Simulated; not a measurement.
# NaF12PAuSe, a composed functional: a self-consistent calculation at fixed positions

Program: an electronic-structure code (development build), plane waves with its own PAW datasets. The cell is a stack of two films. It was generated, and needn't be a real material.

## Input

Lengths are in Å, energies in eV and positions fractional. Keys for the starting density, mixing and convergence are left out.

```yaml
crystal:
  lattice:
    - [5.629349, -0.008033, 0.022415]
    - [-2.591453, 4.525585, -0.043277]
    - [0.036335, -0.063669, 8.968315]
  atoms:
    - { symbol: Na, position: [0.247421, 0.224327, 0.408444] }
    - { symbol: F, position: [0.04953, 0.416567, 0.265644] }
    - { symbol: F, position: [0.188728, 0.686694, 0.072166] }
    - { symbol: F, position: [0.771312, 0.682978, 0.06601] }
    - { symbol: F, position: [0.635575, 0.416163, 0.267626] }
    - { symbol: F, position: [0.053912, 0.818621, 0.262721] }
    - { symbol: F, position: [0.781271, 0.284612, 0.070788] }
    - { symbol: P, position: [0.909622, 0.542284, 0.167814] }
    - { symbol: Au, position: [0.931049, 0.952432, 0.966283] }
    - { symbol: F, position: [0.771462, 0.061569, 0.791401] }
    - { symbol: F, position: [0.87848, 0.538104, 0.592658] }
    - { symbol: F, position: [0.705932, 0.553081, 0.898813] }
    - { symbol: F, position: [0.358789, 0.485322, 0.64742] }
    - { symbol: F, position: [0.251201, 0.999376, 0.852858] }
    - { symbol: F, position: [0.412061, 0.992525, 0.534373] }
    - { symbol: Se, position: [0.560134, 0.272601, 0.714864] }
kpoints:
  mp_grid: { grid: [4, 4, 2], shift: [0.5, 0.0, 0.0] }
magnetization:
  spin_polarized: false
scf:
  occupations: { method: fermi_dirac }
  lower_state_search: "off"
hamiltonian:
  pseudopotentials: { kind: paw }
  xc:
    exchange: { pbe: { weight: 1.0, kappa: 0.625, mu: 0.1619 } }
    correlation: pbesol
basis:
  ecutwfc: 420
```

## Result

- Free energy: -30366.5804 eV per cell, -1897.9113 eV per atom (its zero depends on the PAW datasets)
- Energy extrapolated to zero smearing: -30366.5126 eV per cell
- Valence electrons: 133
- k-points at the start of the run: 16
- Spin: not polarised

Electrons near each atom are the smooth valence density's integral over a sphere (radii in Å: Na 1.40, F 0.96, P 1.39, Au 1.40, Se 1.40). The spheres may overlap, only waves up to 11 Å⁻¹ are summed, and the values aren't ionic charges.

| Atom | Electrons |
|---|---|
| Na 1 | 8.36 |
| F 2 | 6.92 |
| F 3 | 6.85 |
| F 4 | 7.60 |
| F 5 | 6.84 |
| F 6 | 6.94 |
| F 7 | 6.99 |
| P 8 | 13.38 |
| Au 9 | 19.73 |
| F 10 | 6.68 |
| F 11 | 6.60 |
| F 12 | 6.87 |
| F 13 | 6.59 |
| F 14 | 6.72 |
| F 15 | 6.62 |
| Se 16 | 14.90 |

Long-wave Fourier components of the smooth valence density, as its integral over the cell times exp(-iG·r), in electrons:

| h k l | d, Å | Re | Im |
|---|---|---|---|
| 0 0 1 | 8.967 | 20.3 | 7.93 |
| 1 0 0 | 4.881 | 11.0 | 14.6 |
| 1 -1 0 | 4.676 | 5.09 | -34.2 |
| 0 1 0 | 4.521 | -3.47 | -9.28 |
| 0 0 2 | 4.484 | -1.60 | -5.00 |
| 1 0 -1 | 4.287 | 30.2 | 44.7 |
| 1 0 1 | 4.287 | 14.7 | 0.49 |
| 1 -1 1 | 4.171 | 11.6 | 4.98 |
| 1 -1 -1 | 4.121 | 6.94 | -3.62 |
| 0 1 -1 | 4.061 | 0.39 | 4.72 |
| 0 1 1 | 4.014 | 19.6 | 30.9 |
| 1 0 -2 | 3.302 | 5.48 | -6.81 |
| 1 0 2 | 3.302 | 17.8 | 5.76 |
| 1 -1 2 | 3.260 | 9.76 | 27.7 |

This state isn't known to be the ground state.
